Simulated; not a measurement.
# Te2SbAg, HSE06: a self-consistent calculation at fixed positions

Program: an electronic-structure code (development build), plane waves with its own PAW datasets. The cell is strained, with displaced atoms. It was generated, and needn't be a real material.

## Input

Lengths are in Å, energies in eV and positions fractional. Keys for the starting density, mixing and convergence are left out.

```yaml
crystal:
  lattice:
    - [4.30231, 0.016123, 0.034423]
    - [0.016123, 4.305272, 0.00699]
    - [0.048682, 0.009886, 6.174978]
  atoms:
    - { symbol: Te, position: [0.938091, 0.031159, 0.990086] }
    - { symbol: Te, position: [0.453891, 0.514572, 0.483893] }
    - { symbol: Sb, position: [0.019507, 0.018518, 0.486858] }
    - { symbol: Ag, position: [0.552843, 0.484328, 0.009641] }
kpoints:
  mp_grid: { grid: [3, 3, 2], shift: [0, 0, 0] }
magnetization:
  spin_polarized: false
scf:
  occupations: { method: fermi_dirac }
hamiltonian:
  pseudopotentials: { kind: paw }
  xc: hse06
basis:
  ecutwfc: 420
```

## Result

The hybrid ran on the mesh above. Its free energy and density were then corrected to a 4×4×3 mesh, by adding the change that a PBE run showed between the two meshes.

- Free energy: -28051.1597 eV per cell, -7012.7899 eV per atom (its zero depends on the PAW datasets)
- Valence electrons: 66
- k-points at the start of the run: 10
- Spin: not polarised

Electrons near each atom are the smooth valence density's integral over a sphere (radii in Å: Te 1.40, Sb 1.40, Ag 1.40). The spheres may overlap, only waves up to 11 Å⁻¹ are summed, and the values aren't ionic charges.

| Atom | Electrons |
|---|---|
| Te 1 | 14.13 |
| Te 2 | 14.10 |
| Sb 3 | 12.93 |
| Ag 4 | 18.05 |

Long-wave Fourier components of the smooth valence density, as the integral over the cell of the density times exp(-iG·r), in electrons:

| h k l | d, Å | Re | Im |
|---|---|---|---|
| 0 0 1 | 6.174 | 4.45 | -2.62 |
| 0 1 0 | 4.305 | -4.40 | -4.06 |
| 1 0 0 | 4.302 | -3.88 | 4.81 |
| 1 0 1 | 3.556 | -3.44 | 14.6 |
| 0 1 1 | 3.537 | -2.68 | -1.53 |
| 0 1 -1 | 3.526 | -2.78 | -5.04 |
| 1 0 -1 | 3.504 | -2.67 | 11.2 |
| 0 0 2 | 3.087 | 40.6 | 3.02 |
| 1 1 0 | 3.054 | 39.8 | -1.38 |
| 1 -1 0 | 3.032 | 37.1 | 3.29 |
| 1 1 1 | 2.752 | 3.28 | -2.59 |
| 1 -1 1 | 2.731 | 1.47 | -5.11 |
| 1 1 -1 | 2.723 | 3.76 | 0.79 |
| 1 -1 -1 | 2.712 | 1.99 | -1.72 |

This state isn't known to be the ground state.
